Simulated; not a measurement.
# La2O2I, a composed functional: a self-consistent calculation at fixed positions

Program: an electronic-structure code (development build), plane waves with its own PAW datasets. The cell is a crystal's, with a point defect. It was generated, and needn't be a real material.

## Input

Lengths are in Å, energies in eV and positions fractional. Keys for the starting density, mixing and convergence are left out.

```yaml
crystal:
  lattice:
    - [4.044273, 0.066625, -0.04981]
    - [0.066625, 4.278653, 0.041836]
    - [-0.109693, 0.092131, 9.627247]
  atoms:
    - { symbol: La, position: [0.99606, 0.505064, 0.127608] }
    - { symbol: La, position: [0.504226, 0.010821, 0.868454] }
    - { symbol: O, position: [0.009337, 0.010514, 0.997239] }
    - { symbol: O, position: [0.49139, 0.504074, 0.993532] }
    - { symbol: I, position: [0.502501, 0.003815, 0.347046] }
kpoints:
  mp_grid: { grid: [5, 4, 2], shift: [0.5, 0.0, 0.0] }
magnetization:
  spin_polarized: false
scf:
  occupations: { method: fermi_dirac }
  lower_state_search: "off"
hamiltonian:
  pseudopotentials: { kind: paw }
  xc: { exchange: { slater: 0.61, rpw86: 0.39 }, correlation: pbesol }
basis:
  ecutwfc: 420
```

## Result

- Free energy: -20811.1648 eV per cell, -4162.2330 eV per atom (its zero depends on the PAW datasets)
- Energy extrapolated to zero smearing: -20811.1088 eV per cell
- Valence electrons: 51
- k-points at the start of the run: 22
- Spin: not polarised

Electrons near each atom are the smooth valence density's integral over a sphere (radii in Å: La 1.40, O 0.95, I 1.40). The spheres may overlap, only waves up to 11 Å⁻¹ are summed, and the values aren't ionic charges.

| Atom | Electrons |
|---|---|
| La 1 | 8.17 |
| La 2 | 8.20 |
| O 3 | 5.63 |
| O 4 | 5.63 |
| I 5 | 15.07 |

Long-wave Fourier components of the smooth valence density, as its integral over the cell times exp(-iG·r), in electrons:

| h k l | d, Å | Re | Im |
|---|---|---|---|
| 0 0 1 | 9.624 | 15.9 | -12.7 |
| 0 0 2 | 4.812 | 5.61 | 13.4 |
| 0 1 0 | 4.276 | 12.8 | -0.75 |
| 1 0 0 | 4.042 | -12.4 | -0.09 |
| 0 1 1 | 3.937 | -6.95 | -2.14 |
| 0 1 -1 | 3.879 | -7.21 | 1.81 |
| 1 0 -1 | 3.759 | 6.76 | -2.32 |
| 1 0 1 | 3.695 | 6.98 | 1.40 |
| 0 1 2 | 3.229 | -3.24 | 18.8 |
| 0 0 3 | 3.208 | 12.9 | -2.02 |
| 0 1 -2 | 3.165 | -4.56 | -18.6 |
| 1 0 -2 | 3.132 | 3.98 | 18.1 |
| 1 0 2 | 3.059 | 3.64 | -18.8 |
| 1 1 0 | 2.986 | -8.99 | 0.37 |

This state isn't known to be the ground state.
